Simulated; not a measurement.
# Ho3Ag3Ge2Sn, a composed functional: a self-consistent calculation at fixed positions

Program: an electronic-structure code (development build), plane waves with its own PAW datasets. The cell is a crystal's, with a point defect. It was generated, and needn't be a real material.

## Input

Lengths are in Å, energies in eV and positions fractional. Keys for the starting density, mixing and convergence are left out.

```yaml
crystal:
  lattice:
    - [6.943585, 0.040285, -0.011754]
    - [-3.436905, 5.902394, 0.00033]
    - [-0.006944, -0.003784, 4.333702]
  atoms:
    - { symbol: Ho, position: [0.607207, 0.020077, 0.969936] }
    - { symbol: Ho, position: [0.406438, 0.411886, 0.977231] }
    - { symbol: Ho, position: [0.00809, 0.572646, 0.011602] }
    - { symbol: Ag, position: [0.335677, 0.714379, 0.481223] }
    - { symbol: Ag, position: [0.660074, 0.317904, 0.556315] }
    - { symbol: Ag, position: [0.992867, 0.987005, 0.961561] }
    - { symbol: Ge, position: [0.267355, 0.02446, 0.461265] }
    - { symbol: Sn, position: [0.731151, 0.752336, 0.458201] }
    - { symbol: Ge, position: [0.028584, 0.292672, 0.490716] }
kpoints:
  mp_grid: { grid: [3, 3, 4], shift: [0.0, 0.0, 0.0] }
magnetization:
  spin_polarized: false
scf:
  occupations: { method: fermi_dirac, width: 0.0543 }
  lower_state_search: "off"
hamiltonian:
  pseudopotentials: { kind: paw }
  xc:
    exchange: { pbe: { weight: 1.0, kappa: 0.732, mu: 0.1029 } }
    correlation: { pbe: { weight: 1.0, beta: 0.0477 } }
basis:
  ecutwfc: 420
```

## Result

- Free energy: -70456.3505 eV per cell, -7828.4834 eV per atom (its zero depends on the PAW datasets)
- Energy extrapolated to zero smearing: -70455.8981 eV per cell
- Valence electrons: 162
- k-points at the start of the run: 19
- Spin: not polarised

Electrons near each atom are the smooth valence density's integral over a sphere (radii in Å: Ho 1.40, Ag 1.40, Ge 1.40, Sn 1.40). The spheres may overlap, only waves up to 11 Å⁻¹ are summed, and the values aren't ionic charges.

| Atom | Electrons |
|---|---|
| Ho 1 | 19.12 |
| Ho 2 | 19.06 |
| Ho 3 | 19.06 |
| Ag 4 | 18.43 |
| Ag 5 | 18.44 |
| Ag 6 | 18.25 |
| Ge 7 | 13.09 |
| Sn 8 | 12.46 |
| Ge 9 | 12.98 |

Long-wave Fourier components of the smooth valence density, as its integral over the cell times exp(-iG·r), in electrons:

| h k l | d, Å | Re | Im |
|---|---|---|---|
| 1 0 0 | 6.021 | -2.59 | -1.97 |
| 1 -1 0 | 5.960 | -7.55 | 1.40 |
| 0 1 0 | 5.922 | 1.45 | -3.48 |
| 0 0 1 | 4.334 | 1.71 | 5.34 |
| 1 0 -1 | 3.523 | 17.2 | 8.37 |
| 1 0 1 | 3.511 | 4.04 | 1.28 |
| 1 -1 -1 | 3.508 | 9.15 | 1.55 |
| 1 -1 1 | 3.502 | 12.6 | 1.89 |
| 0 1 -1 | 3.500 | -5.98 | -2.05 |
| 0 1 1 | 3.494 | 12.3 | 0.48 |
| 2 -1 0 | 3.472 | 8.32 | -4.20 |
| 1 1 0 | 3.449 | 7.01 | 10.3 |
| 1 -2 0 | 3.415 | 15.6 | 5.64 |
| 2 0 0 | 3.010 | 14.6 | -4.52 |

This state isn't known to be the ground state.
